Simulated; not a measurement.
# Dy4In2Ge4, PBE: a self-consistent calculation at fixed positions

Program: an electronic-structure code (development build), plane waves with its own PAW datasets. The cell is a crystal's, with a point defect. It was generated, and needn't be a real material.

## Input

Lengths are in Å, energies in eV and positions fractional. Keys for the starting density, mixing and convergence are left out.

```yaml
crystal:
  lattice:
    - [7.292539, -0.002765, 0.003552]
    - [-0.002765, 7.29679, 0.004583]
    - [0.00203, 0.002619, 4.170701]
  atoms:
    - { symbol: Dy, position: [0.177322, 0.743962, 0.467652] }
    - { symbol: Dy, position: [0.295895, 0.163625, 0.484576] }
    - { symbol: Dy, position: [0.827322, 0.364776, 0.421421] }
    - { symbol: In, position: [0.700787, 0.785982, 0.518357] }
    - { symbol: In, position: [0.017568, 0.034004, 0.102272] }
    - { symbol: Dy, position: [0.478154, 0.492369, 0.076216] }
    - { symbol: Ge, position: [0.383945, 0.901385, 0.93007] }
    - { symbol: Ge, position: [0.102183, 0.372702, 0.013122] }
    - { symbol: Ge, position: [0.62405, 0.115325, 0.014174] }
    - { symbol: Ge, position: [0.867204, 0.631616, 0.013057] }
kpoints:
  mp_grid: { grid: [3, 3, 4], shift: [0.5, 0.5, 0.5] }
magnetization:
  spin_polarized: false
scf:
  occupations: { method: fermi_dirac }
  lower_state_search: "off"
hamiltonian:
  pseudopotentials: { kind: paw }
  xc: pbe
basis:
  ecutwfc: 420
```

## Result

- Free energy: -70785.2531 eV per cell, -7078.5253 eV per atom (its zero depends on the PAW datasets)
- Energy extrapolated to zero smearing: -70783.8292 eV per cell
- Valence electrons: 162
- k-points at the start of the run: 18
- Spin: not polarised

Electrons near each atom are the smooth valence density's integral over a sphere (radii in Å: Dy 1.40, In 1.40, Ge 1.40). The spheres may overlap, only waves up to 11 Å⁻¹ are summed, and the values aren't ionic charges.

| Atom | Electrons |
|---|---|
| Dy 1 | 18.04 |
| Dy 2 | 18.11 |
| Dy 3 | 18.14 |
| In 4 | 11.51 |
| In 5 | 11.68 |
| Dy 6 | 18.00 |
| Ge 7 | 13.22 |
| Ge 8 | 13.25 |
| Ge 9 | 13.02 |
| Ge 10 | 13.22 |

Long-wave Fourier components of the smooth valence density, as its integral over the cell times exp(-iG·r), in electrons:

| h k l | d, Å | Re | Im |
|---|---|---|---|
| 0 1 0 | 7.297 | -4.98 | -3.91 |
| 1 0 0 | 7.293 | 1.59 | -8.05 |
| 1 -1 0 | 5.160 | -8.75 | -15.8 |
| 1 1 0 | 5.156 | -7.25 | -14.9 |
| 0 0 1 | 4.171 | 12.1 | -21.7 |
| 0 2 0 | 3.648 | -4.88 | 1.68 |
| 2 0 0 | 3.646 | -10.4 | 5.44 |
| 0 1 1 | 3.623 | -14.3 | 5.60 |
| 1 0 1 | 3.622 | -6.54 | -0.31 |
| 0 1 -1 | 3.619 | 3.91 | -13.9 |
| 1 0 -1 | 3.619 | -13.5 | 14.0 |
| 1 -2 0 | 3.264 | -12.3 | 0.27 |
| 2 -1 0 | 3.263 | -9.87 | -5.15 |
| 1 2 0 | 3.262 | -13.0 | 10.0 |

This state isn't known to be the ground state.
